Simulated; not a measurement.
# Ce2Ni2, r2SCAN: a self-consistent calculation at fixed positions

Program: an electronic-structure code (development build), plane waves with its own PAW datasets. The cell is a known structure type with other elements put in, at an estimated volume. It was generated, and needn't be a real material.

## Input

Lengths are in Å, energies in eV and positions fractional. Keys for the starting density, mixing and convergence are left out.

```yaml
crystal:
  lattice:
    - [4.055873, 0.0, 0.0]
    - [-2.027936, 3.51249, 0.0]
    - [0.0, 0.0, 5.378711]
  atoms:
    - { symbol: Ce, position: [0.3333, 0.6667, 0.25] }
    - { symbol: Ce, position: [0.6666, 0.3333, 0.75] }
    - { symbol: Ni, position: [0.0, 0.0, 0.0] }
    - { symbol: Ni, position: [0.0, 0.0, 0.5] }
kpoints:
  mp_grid: { grid: [5, 5, 4], shift: [0.0, 0.0, 0.5] }
magnetization:
  spin_polarized: false
scf:
  occupations: { method: fermi_dirac }
  lower_state_search: "off"
hamiltonian:
  pseudopotentials: { kind: paw }
  xc: r2scan
basis:
  ecutwfc: 500
```

## Result

- Free energy: -24870.4421 eV per cell, -6217.6105 eV per atom (its zero depends on the PAW datasets)
- Energy extrapolated to zero smearing: -24870.3094 eV per cell
- Valence electrons: 60
- k-points at the start of the run: 18
- Spin: not polarised

Electrons near each atom are the smooth valence density's integral over a sphere (radii in Å: Ce 1.40, Ni 1.38). The spheres may overlap, only waves up to 11 Å⁻¹ are summed, and the values aren't ionic charges.

| Atom | Electrons |
|---|---|
| Ce 1 | 9.58 |
| Ce 2 | 9.58 |
| Ni 3 | 17.98 |
| Ni 4 | 17.98 |

Long-wave Fourier components of the smooth valence density, as the integral over the cell of the density times exp(-iG·r), in electrons:

| h k l | d, Å | Re | Im |
|---|---|---|---|
| 0 1 0 | 3.513 | 23.5 | 0.00 |
| 1 0 0 | 3.513 | 23.5 | 0.00 |
| 1 -1 0 | 3.513 | 23.5 | 0.00 |
| 0 1 1 | 2.941 | 7.62 | 0.00 |
| 0 1 -1 | 2.941 | -7.62 | 0.00 |
| 1 0 1 | 2.941 | -7.62 | 0.00 |
| 1 0 -1 | 2.941 | 7.62 | 0.00 |
| 1 -1 1 | 2.941 | 7.62 | 0.00 |
| 1 -1 -1 | 2.941 | -7.62 | 0.00 |
| 0 0 2 | 2.689 | 18.4 | 0.00 |
| 0 1 2 | 2.135 | 23.9 | 0.00 |
| 0 1 -2 | 2.135 | 23.9 | 0.00 |
| 1 0 2 | 2.135 | 23.9 | 0.00 |
| 1 0 -2 | 2.135 | 23.9 | 0.00 |

This state isn't known to be the ground state. Spin polarisation was switched off, and a magnetic state may lie much lower.
